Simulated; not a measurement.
# Pd3V, a composed functional: a self-consistent calculation at fixed positions

Program: an electronic-structure code (development build), plane waves with its own PAW datasets. The cell is a known structure type with other elements put in, at an estimated volume. It was generated, and needn't be a real material.

## Input

Lengths are in Å, energies in eV and positions fractional. Keys for the starting density, mixing and convergence are left out.

```yaml
crystal:
  lattice:
    - [3.635426, 0.0, 0.0]
    - [0.0, 3.635426, 0.0]
    - [0.0, 0.0, 3.635426]
  atoms:
    - { symbol: Pd, position: [0.5, 0.5, 0.0] }
    - { symbol: Pd, position: [0.0, 0.5, 0.5] }
    - { symbol: Pd, position: [0.5, 0.0, 0.5] }
    - { symbol: V, position: [0.0, 0.0, 0.0] }
kpoints:
  mp_grid: { grid: [5, 5, 5], shift: [0.0, 0.0, 0.0] }
magnetization:
  spin_polarized: false
scf:
  occupations: { method: fermi_dirac, width: 0.0735 }
  lower_state_search: "off"
hamiltonian:
  pseudopotentials: { kind: paw }
  xc: { exchange: rpw86, correlation: pbe }
basis:
  ecutwfc: 420
```

## Result

- Free energy: -23985.8393 eV per cell, -5996.4598 eV per atom (its zero depends on the PAW datasets)
- Energy extrapolated to zero smearing: -23985.7784 eV per cell
- Valence electrons: 67
- k-points at the start of the run: 10
- Spin: not polarised

Electrons near each atom are the smooth valence density's integral over a sphere (radii in Å: Pd 1.40, V 1.40). The spheres may overlap, only waves up to 11 Å⁻¹ are summed, and the values aren't ionic charges.

| Atom | Electrons |
|---|---|
| Pd 1 | 18.00 |
| Pd 2 | 18.00 |
| Pd 3 | 18.00 |
| V 4 | 12.73 |

Long-wave Fourier components of the smooth valence density, as the integral over the cell of the density times exp(-iG·r), in electrons:

| h k l | d, Å | Re | Im |
|---|---|---|---|
| 0 0 1 | 3.635 | -3.82 | 0.00 |
| 0 1 0 | 3.635 | -3.82 | 0.00 |
| 1 0 0 | 3.635 | -3.82 | 0.00 |
| 0 1 1 | 2.571 | -2.76 | 0.00 |
| 0 1 -1 | 2.571 | -2.76 | 0.00 |
| 1 0 1 | 2.571 | -2.76 | 0.00 |
| 1 0 -1 | 2.571 | -2.76 | 0.00 |
| 1 1 0 | 2.571 | -2.76 | 0.00 |
| 1 -1 0 | 2.571 | -2.76 | 0.00 |
| 1 1 1 | 2.099 | 29.8 | 0.00 |
| 1 1 -1 | 2.099 | 29.8 | 0.00 |
| 1 -1 1 | 2.099 | 29.8 | 0.00 |
| 1 -1 -1 | 2.099 | 29.8 | 0.00 |
| 0 0 2 | 1.818 | 23.9 | 0.00 |

This state isn't known to be the ground state.
